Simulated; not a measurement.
# Cl8Be4, a composed functional: a self-consistent calculation at fixed positions

Program: an electronic-structure code (development build), plane waves with its own PAW datasets. The cell is a slab in vacuum. It was generated, and needn't be a real material.

## Input

Lengths are in Å, energies in eV and positions fractional. Keys for the starting density, mixing and convergence are left out.

```yaml
crystal:
  lattice:
    - [5.229092, 0.0, 0.0]
    - [-2.570249, -9.450688, 0.0]
    - [0.0, 0.0, 15.446984]
  atoms:
    - { symbol: Cl, position: [0.33433, 0.191933, 0.157684] }
    - { symbol: Cl, position: [0.570721, 0.666856, 0.334889] }
    - { symbol: Cl, position: [0.942978, 0.302883, 0.030493] }
    - { symbol: Cl, position: [0.168904, 0.78, 0.211063] }
    - { symbol: Cl, position: [0.470435, 0.538012, 0.12863] }
    - { symbol: Cl, position: [0.733703, 0.024628, 0.301734] }
    - { symbol: Cl, position: [0.76373, 0.939247, 0.066688] }
    - { symbol: Cl, position: [0.991008, 0.416188, 0.2394] }
    - { symbol: Be, position: [0.193298, 0.368758, 0.132503] }
    - { symbol: Be, position: [0.452426, 0.847021, 0.313179] }
    - { symbol: Be, position: [0.068457, 0.109965, 0.041516] }
    - { symbol: Be, position: [0.310794, 0.602391, 0.227001] }
kpoints:
  mp_grid: { grid: [4, 2, 1], shift: [0.0, 0.0, 0.0] }
magnetization:
  spin_polarized: false
scf:
  occupations: { method: fermi_dirac }
  lower_state_search: "off"
hamiltonian:
  pseudopotentials: { kind: paw }
  xc: { exchange: { rpw86: 0.86, rpbe: 0.14 }, correlation: pbesol }
basis:
  ecutwfc: 420
```

## Result

- Free energy: -9165.1333 eV per cell, -763.7611 eV per atom (its zero depends on the PAW datasets)
- Energy extrapolated to zero smearing: -9165.1333 eV per cell
- Valence electrons: 64
- k-points at the start of the run: 6
- Spin: not polarised

Electrons near each atom are the smooth valence density's integral over a sphere (radii in Å: Cl 1.28, Be 1.31). The spheres may overlap, only waves up to 11 Å⁻¹ are summed, and the values aren't ionic charges.

| Atom | Electrons |
|---|---|
| Cl 1 | 6.21 |
| Cl 2 | 6.26 |
| Cl 3 | 6.26 |
| Cl 4 | 6.24 |
| Cl 5 | 6.40 |
| Cl 6 | 6.21 |
| Cl 7 | 6.19 |
| Cl 8 | 6.27 |
| Be 9 | 2.65 |
| Be 10 | 2.06 |
| Be 11 | 1.68 |
| Be 12 | 2.43 |

Long-wave Fourier components of the smooth valence density, as its integral over the cell times exp(-iG·r), in electrons:

| h k l | d, Å | Re | Im |
|---|---|---|---|
| 0 0 1 | 15.447 | 20.4 | -46.0 |
| 0 1 0 | 9.451 | -1.47 | -0.46 |
| 0 1 1 | 8.062 | 3.26 | -6.60 |
| 0 1 -1 | 8.062 | -3.71 | -11.4 |
| 0 0 2 | 7.723 | -14.2 | -15.4 |
| 0 1 2 | 5.980 | -4.07 | -4.81 |
| 0 1 -2 | 5.980 | 11.1 | -10.2 |
| 0 0 3 | 5.149 | 2.41 | -0.38 |
| 1 0 0 | 5.046 | 0.04 | 2.48 |
| 1 -1 0 | 5.034 | 1.80 | 17.9 |
| 1 0 1 | 4.796 | 4.05 | 0.97 |
| 1 0 -1 | 4.796 | 6.57 | -3.97 |
| 1 -1 1 | 4.786 | 12.3 | 4.64 |
| 1 -1 -1 | 4.786 | -7.62 | 4.74 |

This state isn't known to be the ground state.
